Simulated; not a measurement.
# SrGaHPr, PBE: a self-consistent calculation at fixed positions

Program: an electronic-structure code (development build), plane waves with its own PAW datasets. The cell is a known structure type with other elements put in, then strained and with its atoms displaced. It was generated, and needn't be a real material.

## Input

Lengths are in Å, energies in eV and positions fractional. Keys for the starting density, mixing and convergence are left out.

```yaml
crystal:
  lattice:
    - [2.304274, 3.844461, -0.018703]
    - [-2.287399, 3.834718, -0.020038]
    - [0.001594, -0.026717, 5.333923]
  atoms:
    - { symbol: Sr, position: [0.044108, 0.035808, 0.974439] }
    - { symbol: Ga, position: [0.747063, 0.595113, 0.514407] }
    - { symbol: H, position: [0.65983, 0.664322, 0.883873] }
    - { symbol: Pr, position: [0.340431, 0.294863, 0.446202], spin: 2.0 }
kpoints:
  mp_grid: { grid: [5, 5, 4], shift: [0.5, 0.0, 0.5] }
magnetization:
  spin_polarized: true
scf:
  occupations: { method: fermi_dirac }
hamiltonian:
  pseudopotentials: { kind: paw }
  xc: pbe
basis:
  ecutwfc: 420
```

## Result

- Free energy: -14275.7751 eV per cell, -3568.9438 eV per atom (its zero depends on the PAW datasets)
- Energy extrapolated to zero smearing: -14275.6496 eV per cell
- Valence electrons: 37
- k-points at the start of the run: 50
- Spin: collinear
- Total spin moment of the cell: about 3.0 μB

Electrons near each atom are the smooth valence density's integral over a sphere (radii in Å: Sr 1.40, Ga 1.40, H 0.66, Pr 1.40). The spheres may overlap, only waves up to 11 Å⁻¹ are summed, and the values aren't ionic charges. The spin moments are the program's own, from other spheres that don't overlap.

| Atom | Electrons | Spin moment, μB |
|---|---|---|
| Sr 1 | 8.06 | 0.05 |
| Ga 2 | 12.43 | 0.02 |
| H 3 | 0.58 | 0.00 |
| Pr 4 | 10.72 | 2.06 |

Long-wave Fourier components of the smooth valence density, as its integral over the cell times exp(-iG·r), in electrons:

| h k l | d, Å | Re | Im |
|---|---|---|---|
| 0 0 1 | 5.334 | -12.6 | -0.39 |
| 1 0 0 | 3.948 | 1.13 | 3.01 |
| 0 1 0 | 3.933 | -5.28 | -2.15 |
| 1 1 0 | 3.839 | -5.74 | -6.59 |
| 1 0 -1 | 3.180 | 10.2 | -6.99 |
| 0 1 -1 | 3.174 | 16.3 | -0.72 |
| 1 0 1 | 3.166 | 4.77 | -3.76 |
| 0 1 1 | 3.157 | 11.1 | 0.04 |
| 1 1 -1 | 3.131 | 9.75 | -0.59 |
| 1 1 1 | 3.101 | 15.5 | 2.13 |
| 0 0 2 | 2.667 | 16.1 | 3.45 |
| 1 -1 0 | 2.296 | 11.4 | -7.32 |
| 2 1 0 | 2.240 | 12.2 | -5.51 |
| 1 2 0 | 2.232 | 12.6 | 2.36 |

This state isn't known to be the ground state. An open f shell has many self-consistent states, and a run often ends in a higher one.
